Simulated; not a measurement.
# LuSn3, PBEsol: a self-consistent calculation at fixed positions

Program: an electronic-structure code (development build), plane waves with its own PAW datasets. The cell is a known structure type with other elements put in, then strained and with its atoms displaced. It was generated, and needn't be a real material.

## Input

Lengths are in Å, energies in eV and positions fractional. Keys for the starting density, mixing and convergence are left out.

```yaml
crystal:
  lattice:
    - [4.626612, -0.007557, 0.010938]
    - [-0.007557, 4.627974, -0.001077]
    - [0.010938, -0.001077, 4.644121]
  atoms:
    - { symbol: Lu, position: [0.993416, 0.998415, 0.047522] }
    - { symbol: Sn, position: [0.026619, 0.493425, 0.488994] }
    - { symbol: Sn, position: [0.526822, 0.008498, 0.506092] }
    - { symbol: Sn, position: [0.478449, 0.529104, 0.03531] }
kpoints:
  mp_grid: { grid: [4, 4, 4], shift: [0.0, 0.5, 0.0] }
magnetization:
  spin_polarized: false
scf:
  occupations: { method: fermi_dirac }
  lower_state_search: "off"
hamiltonian:
  pseudopotentials: { kind: paw }
  xc: pbesol
basis:
  ecutwfc: 420
```

## Result

- Free energy: -32462.0489 eV per cell, -8115.5122 eV per atom (its zero depends on the PAW datasets)
- Energy extrapolated to zero smearing: -32462.0107 eV per cell
- Valence electrons: 67
- k-points at the start of the run: 32
- Spin: not polarised

Electrons near each atom are the smooth valence density's integral over a sphere (radii in Å: Lu 1.40, Sn 1.40). The spheres may overlap, only waves up to 11 Å⁻¹ are summed, and the values aren't ionic charges.

| Atom | Electrons |
|---|---|
| Lu 1 | 22.86 |
| Sn 2 | 12.28 |
| Sn 3 | 12.27 |
| Sn 4 | 12.28 |

Long-wave Fourier components of the smooth valence density, as the integral over the cell of the density times exp(-iG·r), in electrons:

| h k l | d, Å | Re | Im |
|---|---|---|---|
| 0 0 1 | 4.644 | 8.82 | -8.86 |
| 0 1 0 | 4.628 | 10.2 | 1.16 |
| 1 0 0 | 4.627 | 10.1 | -0.57 |
| 1 0 1 | 3.285 | 8.48 | -4.79 |
| 0 1 -1 | 3.279 | 8.32 | 5.07 |
| 0 1 1 | 3.277 | 9.10 | 0.07 |
| 1 -1 0 | 3.277 | 8.96 | 6.12 |
| 1 0 -1 | 3.270 | 8.83 | 3.88 |
| 1 1 0 | 3.267 | 9.41 | 3.54 |
| 1 -1 1 | 2.682 | 37.2 | -5.67 |
| 1 1 1 | 2.676 | 36.9 | -8.16 |
| 1 -1 -1 | 2.673 | 35.6 | 6.36 |
| 1 1 -1 | 2.668 | 36.4 | 4.00 |
| 0 0 2 | 2.322 | 29.9 | -10.4 |

This state isn't known to be the ground state.
